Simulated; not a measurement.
# Ag2F6Rb2, PBE: a self-consistent calculation at fixed positions

Program: an electronic-structure code (development build), plane waves with its own PAW datasets. The cell is strained, with displaced atoms. It was generated, and needn't be a real material.

## Input

Lengths are in Å, energies in eV and positions fractional. Keys for the starting density, mixing and convergence are left out.

```yaml
crystal:
  lattice:
    - [-3.445651, 3.343687, 4.511364]
    - [3.018194, -3.148415, 4.043947]
    - [3.353938, 3.056702, -4.364794]
  atoms:
    - { symbol: Ag, position: [0.498678, 0.007219, 0.502697] }
    - { symbol: Ag, position: [0.990852, 0.496331, 0.503672] }
    - { symbol: F, position: [0.734855, 0.245502, 0.491509] }
    - { symbol: F, position: [0.27235, 0.768628, 0.523385] }
    - { symbol: Rb, position: [0.264216, 0.250475, 0.998497] }
    - { symbol: Rb, position: [0.740975, 0.768901, 0.998311] }
    - { symbol: F, position: [0.729832, 0.224613, 0.954269] }
    - { symbol: F, position: [0.227495, 0.274239, 0.510802] }
    - { symbol: F, position: [0.268311, 0.764628, 0.054906] }
    - { symbol: F, position: [0.771797, 0.73755, 0.506079] }
kpoints:
  mp_grid: { grid: [4, 4, 4], shift: [0.5, 0.5, 0.5] }
magnetization:
  spin_polarized: false
scf:
  occupations: { method: fermi_dirac }
  lower_state_search: "off"
hamiltonian:
  pseudopotentials: { kind: paw }
  xc: pbe
basis:
  ecutwfc: 420
```

## Result

- Free energy: -26567.7359 eV per cell, -2656.7736 eV per atom (its zero depends on the PAW datasets)
- Energy extrapolated to zero smearing: -26567.7024 eV per cell
- Valence electrons: 98
- k-points at the start of the run: 32
- Spin: not polarised

Electrons near each atom are the smooth valence density's integral over a sphere (radii in Å: Ag 1.40, F 0.96, Rb 1.40). The spheres may overlap, only waves up to 11 Å⁻¹ are summed, and the values aren't ionic charges.

| Atom | Electrons |
|---|---|
| Ag 1 | 18.19 |
| Ag 2 | 17.96 |
| F 3 | 6.68 |
| F 4 | 6.66 |
| Rb 5 | 7.45 |
| Rb 6 | 7.45 |
| F 7 | 6.67 |
| F 8 | 6.66 |
| F 9 | 6.68 |
| F 10 | 6.66 |

Long-wave Fourier components of the smooth valence density, as the integral over the cell of the density times exp(-iG·r), in electrons:

| h k l | d, Å | Re | Im |
|---|---|---|---|
| 1 0 -1 | 5.349 | -0.21 | -0.87 |
| 1 0 0 | 5.224 | -2.25 | 0.82 |
| 0 1 -1 | 5.010 | -0.01 | 0.98 |
| 0 1 0 | 4.863 | 1.75 | -1.04 |
| 1 -1 0 | 4.562 | -31.9 | -0.25 |
| 0 0 1 | 4.448 | -31.9 | 1.66 |
| 1 1 -1 | 4.258 | 31.1 | 3.62 |
| 2 0 -1 | 3.285 | -24.7 | -1.69 |
| 1 -1 1 | 3.197 | 24.4 | 1.60 |
| 1 -1 -1 | 3.173 | 24.4 | 1.72 |
| 1 1 -2 | 3.138 | -24.2 | -0.22 |
| 1 1 0 | 3.018 | -23.1 | 0.19 |
| 0 2 -1 | 2.965 | -22.2 | -0.60 |
| 2 -1 -1 | 2.816 | -8.44 | -0.03 |

This state isn't known to be the ground state.
